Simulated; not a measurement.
# F6K2Mn2, a composed functional: a self-consistent calculation at fixed positions

Program: an electronic-structure code (development build), plane waves with its own PAW datasets. The cell is strained, with displaced atoms. It was generated, and needn't be a real material.

## Input

Lengths are in Å, energies in eV and positions fractional. Keys for the starting density, mixing and convergence are left out.

```yaml
crystal:
  lattice:
    - [8.229274, 0.057787, 0.023359]
    - [0.028894, 4.120785, 0.001657]
    - [0.01168, 0.001657, 4.120265]
  atoms:
    - { symbol: F, position: [0.248086, 0.023989, 0.996575] }
    - { symbol: F, position: [0.770126, 0.963049, 0.043514] }
    - { symbol: F, position: [0.009112, 0.522751, 0.055831] }
    - { symbol: F, position: [0.520539, 0.514127, 0.954995] }
    - { symbol: F, position: [0.995041, 0.993269, 0.53228] }
    - { symbol: F, position: [0.518194, 0.048665, 0.464782] }
    - { symbol: K, position: [0.277148, 0.510794, 0.436544] }
    - { symbol: K, position: [0.750818, 0.496874, 0.484901] }
    - { symbol: Mn, position: [0.987744, 0.01481, 0.963694] }
    - { symbol: Mn, position: [0.498976, 0.060692, 0.996491] }
kpoints:
  mp_grid: { grid: [3, 5, 5], shift: [0.5, 0.0, 0.0] }
magnetization:
  spin_polarized: false
scf:
  occupations: { method: fermi_dirac }
  lower_state_search: "off"
hamiltonian:
  pseudopotentials: { kind: paw }
  xc: { exchange: rpw86, correlation: pbe }
basis:
  ecutwfc: 420
```

## Result

- Free energy: -15852.4365 eV per cell, -1585.2436 eV per atom (its zero depends on the PAW datasets)
- Energy extrapolated to zero smearing: -15852.2236 eV per cell
- Valence electrons: 90
- k-points at the start of the run: 38
- Spin: not polarised

Electrons near each atom are the smooth valence density's integral over a sphere (radii in Å: F 0.96, K 1.40, Mn 1.40). The spheres may overlap, only waves up to 11 Å⁻¹ are summed, and the values aren't ionic charges.

| Atom | Electrons |
|---|---|
| F 1 | 6.69 |
| F 2 | 6.74 |
| F 3 | 6.69 |
| F 4 | 6.73 |
| F 5 | 6.75 |
| F 6 | 6.72 |
| K 7 | 7.85 |
| K 8 | 7.86 |
| Mn 9 | 15.07 |
| Mn 10 | 14.62 |

Long-wave Fourier components of the smooth valence density, as its integral over the cell times exp(-iG·r), in electrons:

| h k l | d, Å | Re | Im |
|---|---|---|---|
| 1 0 0 | 8.229 | -0.35 | 2.52 |
| 0 1 0 | 4.120 | 22.3 | -4.96 |
| 0 0 1 | 4.120 | 23.4 | -2.17 |
| 2 0 0 | 4.114 | 23.7 | 2.28 |
| 1 1 0 | 3.705 | 1.24 | 6.67 |
| 1 0 1 | 3.693 | 0.81 | 0.84 |
| 1 0 -1 | 3.676 | 1.62 | -1.78 |
| 1 -1 0 | 3.664 | 4.30 | -4.73 |
| 2 1 0 | 2.932 | 18.1 | -3.16 |
| 2 0 1 | 2.920 | 18.8 | 5.87 |
| 0 1 1 | 2.915 | 19.1 | 1.88 |
| 0 1 -1 | 2.912 | 18.1 | -5.89 |
| 2 0 -1 | 2.903 | 17.8 | -5.38 |
| 2 -1 0 | 2.891 | 18.7 | 7.82 |

This state isn't known to be the ground state.
